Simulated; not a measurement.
# Ag3Ca3As3, PBE: a self-consistent calculation at fixed positions

Program: an electronic-structure code (development build), plane waves with its own PAW datasets. The cell matches entry 7209305 of the Crystallography Open Database, at 0.984 times its volume per atom.

## Input

Lengths are in Å, energies in eV and positions fractional. Keys for the starting density, mixing and convergence are left out.

```yaml
crystal:
  lattice:
    - [7.164687, 0.0, 0.0]
    - [-3.582343, 6.204804, 0.0]
    - [0.0, 0.0, 4.246698]
  atoms:
    - { symbol: Ag, position: [0.2492, 0.0, 0.0] }
    - { symbol: Ag, position: [0.7508, 0.7508, 0.0] }
    - { symbol: Ag, position: [0.0, 0.2492, 0.0] }
    - { symbol: Ca, position: [0.5854, 0.0, 0.5] }
    - { symbol: Ca, position: [0.4146, 0.4146, 0.5] }
    - { symbol: Ca, position: [1.0, 0.5854, 0.5] }
    - { symbol: As, position: [0.3333, 0.6667, 0.0] }
    - { symbol: As, position: [0.6667, 0.3333, 0.0] }
    - { symbol: As, position: [0.0, 0.0, 0.5] }
kpoints:
  mp_grid: { grid: [3, 3, 4], shift: [0.0, 0.0, 0.5] }
magnetization:
  spin_polarized: false
scf:
  occupations: { method: fermi_dirac }
  lower_state_search: "off"
hamiltonian:
  pseudopotentials: { kind: paw }
  xc: pbe
basis:
  ecutwfc: 420
```

## Result

- Free energy: -42797.7824 eV per cell, -4755.3092 eV per atom (its zero depends on the PAW datasets)
- Energy extrapolated to zero smearing: -42797.7817 eV per cell
- Valence electrons: 132
- k-points at the start of the run: 8
- Spin: not polarised

Electrons near each atom are the smooth valence density's integral over a sphere (radii in Å: Ag 1.40, Ca 1.40, As 1.40). The spheres may overlap, only waves up to 11 Å⁻¹ are summed, and the values aren't ionic charges.

| Atom | Electrons |
|---|---|
| Ag 1 | 18.09 |
| Ag 2 | 18.10 |
| Ag 3 | 18.09 |
| Ca 4 | 8.50 |
| Ca 5 | 8.50 |
| Ca 6 | 8.50 |
| As 7 | 14.17 |
| As 8 | 14.17 |
| As 9 | 14.12 |

Long-wave Fourier components of the smooth valence density, as its integral over the cell times exp(-iG·r), in electrons:

| h k l | d, Å | Re | Im |
|---|---|---|---|
| 0 1 0 | 6.205 | 11.2 | 0.00 |
| 1 0 0 | 6.205 | 11.2 | 0.00 |
| 1 -1 0 | 6.205 | 11.2 | 0.00 |
| 0 0 1 | 4.247 | 36.7 | 0.00 |
| 1 1 0 | 3.582 | 11.8 | -15.9 |
| 1 -2 0 | 3.582 | 11.8 | -15.9 |
| 2 -1 0 | 3.582 | 11.8 | 15.9 |
| 0 1 1 | 3.505 | -3.56 | 0.00 |
| 0 1 -1 | 3.505 | -3.56 | 0.00 |
| 1 0 1 | 3.505 | -3.56 | 0.00 |
| 1 0 -1 | 3.505 | -3.56 | 0.00 |
| 1 -1 1 | 3.505 | -3.57 | 0.00 |
| 1 -1 -1 | 3.505 | -3.57 | 0.00 |
| 0 2 0 | 3.102 | -1.79 | 0.00 |

This state isn't known to be the ground state.
